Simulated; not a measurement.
# TeK2Cl6, PBE: a self-consistent calculation at fixed positions

Program: an electronic-structure code (development build), plane waves with its own PAW datasets. The cell matches entry 1010188 of the Crystallography Open Database, at 1.033 times its volume per atom.

## Input

Lengths are in Å, energies in eV and positions fractional. Keys for the starting density, mixing and convergence are left out.

```yaml
crystal:
  lattice:
    - [0.0, 7.248525, 0.0]
    - [7.248525, 0.0, 0.0]
    - [3.624262, 3.624262, -5.125526]
  atoms:
    - { symbol: Te, position: [0.0, 0.0, 0.0] }
    - { symbol: K, position: [0.25, 0.75, 0.5] }
    - { symbol: K, position: [0.75, 0.25, 0.5] }
    - { symbol: Cl, position: [0.25, 0.25, 0.5] }
    - { symbol: Cl, position: [0.75, 0.75, 0.5] }
    - { symbol: Cl, position: [0.251, 0.251, 0.0] }
    - { symbol: Cl, position: [0.251, 0.749, 0.0] }
    - { symbol: Cl, position: [0.749, 0.749, 0.0] }
    - { symbol: Cl, position: [0.749, 0.251, 0.0] }
kpoints:
  mp_grid: { grid: [3, 3, 4], shift: [0.0, 0.0, 0.5] }
magnetization:
  spin_polarized: false
scf:
  occupations: { method: fermi_dirac }
  lower_state_search: "off"
hamiltonian:
  pseudopotentials: { kind: paw }
  xc: pbe
basis:
  ecutwfc: 420
```

## Result

- Free energy: -16543.7433 eV per cell, -1838.1937 eV per atom (its zero depends on the PAW datasets)
- Energy extrapolated to zero smearing: -16543.7433 eV per cell
- Valence electrons: 76
- k-points at the start of the run: 12
- Spin: not polarised

Electrons near each atom are the smooth valence density's integral over a sphere (radii in Å: Te 1.40, K 1.40, Cl 1.28). The spheres may overlap, only waves up to 11 Å⁻¹ are summed, and the values aren't ionic charges.

| Atom | Electrons |
|---|---|
| Te 1 | 13.81 |
| K 2 | 7.77 |
| K 3 | 7.77 |
| Cl 4 | 6.18 |
| Cl 5 | 6.18 |
| Cl 6 | 6.17 |
| Cl 7 | 6.17 |
| Cl 8 | 6.17 |
| Cl 9 | 6.17 |

Long-wave Fourier components of the smooth valence density, as its integral over the cell times exp(-iG·r), in electrons:

| h k l | d, Å | Re | Im |
|---|---|---|---|
| 0 1 0 | 5.918 | 13.2 | 0.00 |
| 0 1 1 | 5.918 | 13.2 | 0.00 |
| 1 0 0 | 5.918 | 13.2 | 0.00 |
| 1 0 1 | 5.918 | 13.2 | 0.00 |
| 0 0 1 | 5.125 | 9.86 | 0.00 |
| 1 -1 0 | 5.125 | 9.85 | 0.00 |
| 1 1 1 | 5.125 | 9.85 | 0.00 |
| 1 1 0 | 3.624 | 13.3 | 0.00 |
| 1 1 2 | 3.624 | 13.3 | 0.00 |
| 1 -1 1 | 3.624 | 13.3 | 0.00 |
| 1 -1 -1 | 3.624 | 13.3 | 0.00 |
| 0 2 1 | 3.624 | 13.3 | 0.00 |
| 2 0 1 | 3.624 | 13.3 | 0.00 |
| 0 1 2 | 3.091 | 9.33 | 0.00 |

This state isn't known to be the ground state.
